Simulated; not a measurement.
# As4HgIn2, a composed functional: a self-consistent calculation at fixed positions

Program: an electronic-structure code (development build), plane waves with its own PAW datasets. The cell is a known structure type with other elements put in, then strained and with its atoms displaced. It was generated, and needn't be a real material.

## Input

Lengths are in Å, energies in eV and positions fractional. Keys for the starting density, mixing and convergence are left out.

```yaml
crystal:
  lattice:
    - [0.020221, 5.713038, -0.054551]
    - [5.511271, 0.020221, -0.023074]
    - [2.789364, 2.922467, -5.822792]
  atoms:
    - { symbol: As, position: [0.361325, 0.471923, 0.67097] }
    - { symbol: As, position: [0.603021, 0.06614, 0.257275] }
    - { symbol: As, position: [0.923016, 0.885818, 0.746628] }
    - { symbol: As, position: [0.192275, 0.637707, 0.192794] }
    - { symbol: Hg, position: [0.031902, 0.021554, 0.964413] }
    - { symbol: In, position: [0.723138, 0.202481, 0.549816] }
    - { symbol: In, position: [0.508272, 0.470484, 0.005702] }
kpoints:
  mp_grid: { grid: [2, 2, 2], shift: [0, 0, 0] }
magnetization:
  spin_polarized: false
scf:
  occupations: { method: cold, width: 0.0182 }
hamiltonian:
  pseudopotentials: { kind: paw }
  xc:
    exchange: pbe
    correlation: pbe
    exx: { coeff: 0.216, omega: 0.114 }
basis:
  ecutwfc: 420
```

## Result

The hybrid ran on the mesh above. Its free energy and density were then corrected to a 4×4×3 mesh, by adding the change that a PBE run showed between the two meshes.

- Free energy: -44442.4466 eV per cell, -6348.9209 eV per atom (its zero depends on the PAW datasets)
- Valence electrons: 106
- k-points at the start of the run: 8
- Spin: not polarised

Electrons near each atom are the smooth valence density's integral over a sphere (radii in Å: As 1.40, Hg 1.40, In 1.40). The spheres may overlap, only waves up to 11 Å⁻¹ are summed, and the values aren't ionic charges.

| Atom | Electrons |
|---|---|
| As 1 | 13.87 |
| As 2 | 13.98 |
| As 3 | 14.31 |
| As 4 | 14.20 |
| Hg 5 | 18.95 |
| In 6 | 11.55 |
| In 7 | 11.83 |

Long-wave Fourier components of the smooth valence density, as its integral over the cell times exp(-iG·r), in electrons:

| h k l | d, Å | Re | Im |
|---|---|---|---|
| 0 0 1 | 5.783 | 14.9 | 6.02 |
| 1 0 1 | 5.161 | 9.72 | 1.01 |
| 1 0 0 | 5.083 | 1.68 | -0.64 |
| 0 1 1 | 4.991 | 6.31 | 9.45 |
| 0 1 0 | 4.959 | 9.72 | -3.26 |
| 1 1 1 | 3.980 | 14.4 | 5.64 |
| 1 -1 0 | 3.952 | 12.7 | 9.40 |
| 1 1 2 | 3.309 | 37.5 | -39.0 |
| 1 -1 1 | 3.274 | 23.4 | 31.6 |
| 1 -1 -1 | 3.252 | 19.1 | -42.8 |
| 1 1 0 | 3.250 | 36.7 | 37.8 |
| 1 0 2 | 3.224 | -5.26 | 14.0 |
| 0 1 2 | 3.171 | -0.29 | 1.56 |
| 1 0 -1 | 3.168 | 13.0 | -20.4 |

This state isn't known to be the ground state.
